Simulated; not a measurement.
# LiP, PBE: a self-consistent calculation at fixed positions

Program: an electronic-structure code (development build), plane waves with its own PAW datasets. The cell is a known structure type with other elements put in, at an estimated volume. It was generated, and needn't be a real material.

## Input

Lengths are in Å, energies in eV and positions fractional. Keys for the starting density, mixing and convergence are left out.

```yaml
crystal:
  lattice:
    - [0.0, 2.425059, 2.425059]
    - [2.425059, 0.0, 2.425059]
    - [2.425059, 2.425059, 0.0]
  atoms:
    - { symbol: Li, position: [0.0, 0.0, 0.0] }
    - { symbol: P, position: [0.5, 0.5, 0.5] }
kpoints:
  mp_grid: { grid: [6, 6, 6], shift: [0.0, 0.0, 0.0] }
magnetization:
  spin_polarized: false
scf:
  occupations: { method: methfessel_paxton, width: 0.0346 }
  lower_state_search: "off"
hamiltonian:
  pseudopotentials: { kind: paw }
  xc: pbe
basis:
  ecutwfc: 420
```

## Result

- Free energy: -959.8997 eV per cell, -479.9499 eV per atom (its zero depends on the PAW datasets)
- Energy extrapolated to zero smearing: -959.8997 eV per cell
- Valence electrons: 8
- k-points at the start of the run: 16
- Spin: not polarised

Electrons near each atom are the smooth valence density's integral over a sphere (radii in Å: Li 1.40, P 1.39). The spheres may overlap, only waves up to 11 Å⁻¹ are summed, and the values aren't ionic charges.

| Atom | Electrons |
|---|---|
| Li 1 | 3.32 |
| P 2 | 4.18 |

Long-wave Fourier components of the smooth valence density, as its integral over the cell times exp(-iG·r), in electrons:

| h k l | d, Å | Re | Im |
|---|---|---|---|
| 0 0 1 | 2.800 | 0.36 | 0.00 |
| 0 1 0 | 2.800 | 0.36 | 0.00 |
| 1 0 0 | 2.800 | 0.36 | 0.00 |
| 1 1 1 | 2.800 | 0.36 | 0.00 |
| 0 1 1 | 2.425 | 2.53 | 0.00 |
| 1 0 1 | 2.425 | 2.53 | 0.00 |
| 1 1 0 | 2.425 | 2.53 | 0.00 |
| 0 1 -1 | 1.715 | 1.35 | 0.00 |
| 1 0 -1 | 1.715 | 1.35 | 0.00 |
| 1 1 2 | 1.715 | 1.35 | 0.00 |
| 1 2 1 | 1.715 | 1.35 | 0.00 |
| 1 -1 0 | 1.715 | 1.35 | 0.00 |
| 2 1 1 | 1.715 | 1.35 | 0.00 |
| 0 1 2 | 1.462 | 1.37 | 0.00 |

This state isn't known to be the ground state.
